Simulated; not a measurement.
# Ta4I2Be4, PBE: a self-consistent calculation at fixed positions

Program: an electronic-structure code (development build), plane waves with its own PAW datasets. The cell is a known structure type with other elements put in, then strained and with its atoms displaced. It was generated, and needn't be a real material.

## Input

Lengths are in Å, energies in eV and positions fractional. Keys for the starting density, mixing and convergence are left out.

```yaml
crystal:
  lattice:
    - [3.515191, 0.003424, 0.005568]
    - [-1.75463, 3.063721, 0.003915]
    - [0.024417, 0.033919, 15.412661]
  atoms:
    - { symbol: Ta, position: [0.962107, 0.023249, 0.381826] }
    - { symbol: Ta, position: [0.968478, 0.960767, 0.893804] }
    - { symbol: Ta, position: [0.97765, 0.002595, 0.110713] }
    - { symbol: Ta, position: [0.051388, 0.017889, 0.612156] }
    - { symbol: I, position: [0.682279, 0.282424, 0.251375] }
    - { symbol: I, position: [0.325211, 0.640113, 0.754089] }
    - { symbol: Be, position: [0.67143, 0.329313, 0.499179] }
    - { symbol: Be, position: [0.377225, 0.706342, 0.011636] }
    - { symbol: Be, position: [0.695009, 0.351924, 0.009116] }
    - { symbol: Be, position: [0.301339, 0.677216, 0.489374] }
kpoints:
  mp_grid: { grid: [6, 6, 2], shift: [0.0, 0.0, 0.5] }
magnetization:
  spin_polarized: false
scf:
  occupations: { method: fermi_dirac }
  lower_state_search: "off"
hamiltonian:
  pseudopotentials: { kind: paw }
  xc: pbe
basis:
  ecutwfc: 420
```

## Result

- Free energy: -55122.6409 eV per cell, -5512.2641 eV per atom (its zero depends on the PAW datasets)
- Energy extrapolated to zero smearing: -55122.5307 eV per cell
- Valence electrons: 94
- k-points at the start of the run: 36
- Spin: not polarised

Electrons near each atom are the smooth valence density's integral over a sphere (radii in Å: Ta 1.40, I 1.40, Be 1.31). The spheres may overlap, only waves up to 11 Å⁻¹ are summed, and the values aren't ionic charges.

| Atom | Electrons |
|---|---|
| Ta 1 | 11.11 |
| Ta 2 | 10.98 |
| Ta 3 | 11.12 |
| Ta 4 | 10.95 |
| I 5 | 15.32 |
| I 6 | 15.23 |
| Be 7 | 2.35 |
| Be 8 | 2.50 |
| Be 9 | 2.48 |
| Be 10 | 2.35 |

Long-wave Fourier components of the smooth valence density, as its integral over the cell times exp(-iG·r), in electrons:

| h k l | d, Å | Re | Im |
|---|---|---|---|
| 0 0 1 | 15.412 | 0.97 | -1.03 |
| 0 0 2 | 7.706 | -16.2 | 0.83 |
| 0 0 3 | 5.138 | 1.48 | 0.18 |
| 0 0 4 | 3.853 | -3.38 | -2.31 |
| 0 0 5 | 3.083 | -0.20 | 1.31 |
| 0 1 0 | 3.065 | 16.5 | -2.25 |
| 1 0 0 | 3.052 | 15.6 | 2.10 |
| 1 -1 0 | 3.047 | 11.8 | 5.20 |
| 0 1 1 | 3.009 | -18.6 | -1.95 |
| 0 1 -1 | 3.004 | 18.9 | 7.63 |
| 1 0 1 | 2.997 | 20.5 | 1.21 |
| 1 0 -1 | 2.991 | -19.8 | 2.93 |
| 1 -1 1 | 2.989 | -10.7 | 4.32 |
| 1 -1 -1 | 2.989 | 12.5 | -3.95 |

This state isn't known to be the ground state.
